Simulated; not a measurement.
# SnLi8O6, a composed functional: a self-consistent calculation at fixed positions

Program: an electronic-structure code (development build), plane waves with its own PAW datasets. The cell matches entry 1528146 of the Crystallography Open Database, at 1.032 times its volume per atom.

## Input

Lengths are in Å, energies in eV and positions fractional. Keys for the starting density, mixing and convergence are left out.

```yaml
crystal:
  lattice:
    - [2.761157, 4.782462, 0.0]
    - [-2.761157, 4.782462, 0.0]
    - [0.0, -3.188308, 5.143313]
  atoms:
    - { symbol: Sn, position: [0.0, 0.0, 0.0] }
    - { symbol: Li, position: [0.44, 0.11, 0.33] }
    - { symbol: Li, position: [0.78, 0.44, 0.33] }
    - { symbol: Li, position: [0.11, 0.78, 0.33] }
    - { symbol: Li, position: [0.56, 0.89, 0.67] }
    - { symbol: Li, position: [0.22, 0.56, 0.67] }
    - { symbol: Li, position: [0.89, 0.22, 0.67] }
    - { symbol: Li, position: [0.33, 0.33, 0.99] }
    - { symbol: Li, position: [0.67, 0.67, 0.01] }
    - { symbol: O, position: [0.393, 0.773, 0.249] }
    - { symbol: O, position: [0.083, 0.393, 0.249] }
    - { symbol: O, position: [0.773, 0.083, 0.249] }
    - { symbol: O, position: [0.607, 0.227, 0.751] }
    - { symbol: O, position: [0.917, 0.607, 0.751] }
    - { symbol: O, position: [0.227, 0.917, 0.751] }
kpoints:
  mp_grid: { grid: [4, 4, 4], shift: [0.0, 0.0, 0.5] }
magnetization:
  spin_polarized: false
scf:
  occupations: { method: fermi_dirac }
  lower_state_search: "off"
hamiltonian:
  pseudopotentials: { kind: paw }
  xc: { exchange: { rpbe: 0.44, slater: 0.56 }, correlation: lda }
basis:
  ecutwfc: 420
```

## Result

- Free energy: -11009.3640 eV per cell, -733.9576 eV per atom (its zero depends on the PAW datasets)
- Energy extrapolated to zero smearing: -11009.3640 eV per cell
- Valence electrons: 74
- k-points at the start of the run: 12
- Spin: not polarised

Electrons near each atom are the smooth valence density's integral over a sphere (radii in Å: Sn 1.40, Li 1.40, O 0.95). The spheres may overlap, only waves up to 11 Å⁻¹ are summed, and the values aren't ionic charges.

| Atom | Electrons |
|---|---|
| Sn 1 | 12.65 |
| Li 2 | 4.18 |
| Li 3 | 4.18 |
| Li 4 | 4.18 |
| Li 5 | 4.18 |
| Li 6 | 4.18 |
| Li 7 | 4.18 |
| Li 8 | 2.91 |
| Li 9 | 2.91 |
| O 10 | 5.72 |
| O 11 | 5.72 |
| O 12 | 5.72 |
| O 13 | 5.72 |
| O 14 | 5.72 |
| O 15 | 5.72 |

Long-wave Fourier components of the smooth valence density, as its integral over the cell times exp(-iG·r), in electrons:

| h k l | d, Å | Re | Im |
|---|---|---|---|
| 0 0 1 | 5.143 | 9.11 | 0.00 |
| 0 1 0 | 4.568 | 11.0 | 0.00 |
| 1 1 -1 | 4.568 | 11.0 | 0.00 |
| 1 0 0 | 4.568 | 11.0 | 0.00 |
| 0 1 -1 | 4.065 | 9.01 | 0.00 |
| 1 1 0 | 4.065 | 9.01 | 0.00 |
| 1 0 -1 | 4.065 | 9.01 | 0.00 |
| 0 1 1 | 3.002 | 5.09 | 0.00 |
| 1 0 1 | 3.002 | 5.09 | 0.00 |
| 1 1 -2 | 3.002 | 5.09 | 0.00 |
| 1 2 -1 | 2.761 | -7.02 | 0.00 |
| 2 1 -1 | 2.761 | -7.02 | 0.00 |
| 1 -1 0 | 2.761 | -7.02 | 0.00 |
| 0 1 -2 | 2.593 | 3.05 | 0.00 |

This state isn't known to be the ground state.
